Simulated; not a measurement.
# Te4K4Na4, a composed functional: a self-consistent calculation at fixed positions

Program: an electronic-structure code (development build), plane waves with its own PAW datasets. The cell is strained, with displaced atoms. It was generated, and needn't be a real material.

## Input

Lengths are in Å, energies in eV and positions fractional. Keys for the starting density, mixing and convergence are left out.

```yaml
crystal:
  lattice:
    - [8.518865, 0.026683, 0.058924]
    - [0.016077, 5.106318, -0.050055]
    - [0.064068, -0.090331, 9.109037]
  atoms:
    - { symbol: Te, position: [0.296156, 0.268861, 0.918805] }
    - { symbol: Te, position: [0.222866, 0.748613, 0.388259] }
    - { symbol: Te, position: [0.777025, 0.258509, 0.596688] }
    - { symbol: Te, position: [0.720693, 0.67959, 0.084399] }
    - { symbol: K, position: [0.023713, 0.226388, 0.18143] }
    - { symbol: K, position: [0.503049, 0.763246, 0.7146] }
    - { symbol: K, position: [0.498748, 0.256767, 0.31496] }
    - { symbol: K, position: [0.972068, 0.791745, 0.794737] }
    - { symbol: Na, position: [0.152665, 0.214701, 0.558851] }
    - { symbol: Na, position: [0.343151, 0.753102, 0.06233] }
    - { symbol: Na, position: [0.650398, 0.247372, 0.925906] }
    - { symbol: Na, position: [0.847684, 0.723183, 0.415904] }
kpoints:
  mp_grid: { grid: [2, 4, 2], shift: [0.5, 0.5, 0.5] }
magnetization:
  spin_polarized: false
scf:
  occupations: { method: fermi_dirac }
  lower_state_search: "off"
hamiltonian:
  pseudopotentials: { kind: paw }
  xc: { exchange: rpw86, correlation: pbe }
basis:
  ecutwfc: 420
```

## Result

- Free energy: -40341.5786 eV per cell, -3361.7982 eV per atom (its zero depends on the PAW datasets)
- Energy extrapolated to zero smearing: -40341.5786 eV per cell
- Valence electrons: 136
- k-points at the start of the run: 8
- Spin: not polarised

Electrons near each atom are the smooth valence density's integral over a sphere (radii in Å: Te 1.40, K 1.40, Na 1.40). The spheres may overlap, only waves up to 11 Å⁻¹ are summed, and the values aren't ionic charges.

| Atom | Electrons |
|---|---|
| Te 1 | 14.20 |
| Te 2 | 14.19 |
| Te 3 | 14.18 |
| Te 4 | 14.19 |
| K 5 | 7.84 |
| K 6 | 7.83 |
| K 7 | 7.83 |
| K 8 | 7.83 |
| Na 9 | 8.28 |
| Na 10 | 8.35 |
| Na 11 | 8.38 |
| Na 12 | 8.27 |

Long-wave Fourier components of the smooth valence density, as the integral over the cell of the density times exp(-iG·r), in electrons:

| h k l | d, Å | Re | Im |
|---|---|---|---|
| 0 0 1 | 9.107 | 3.14 | -1.16 |
| 1 0 0 | 8.518 | -2.08 | 0.48 |
| 1 0 1 | 6.265 | -22.1 | -2.68 |
| 1 0 -1 | 6.178 | -11.0 | 1.37 |
| 0 1 0 | 5.106 | -4.26 | -1.28 |
| 0 0 2 | 4.553 | 17.9 | 3.07 |
| 0 1 -1 | 4.492 | -19.8 | -3.97 |
| 0 1 1 | 4.416 | 10.5 | 4.91 |
| 1 1 0 | 4.392 | 3.34 | -4.98 |
| 1 -1 0 | 4.367 | 4.01 | -8.23 |
| 2 0 0 | 4.259 | -29.7 | 2.26 |
| 1 0 2 | 4.039 | 21.2 | -4.72 |
| 1 0 -2 | 3.993 | -23.6 | 3.09 |
| 1 -1 1 | 3.975 | 14.0 | 0.17 |

This state isn't known to be the ground state.
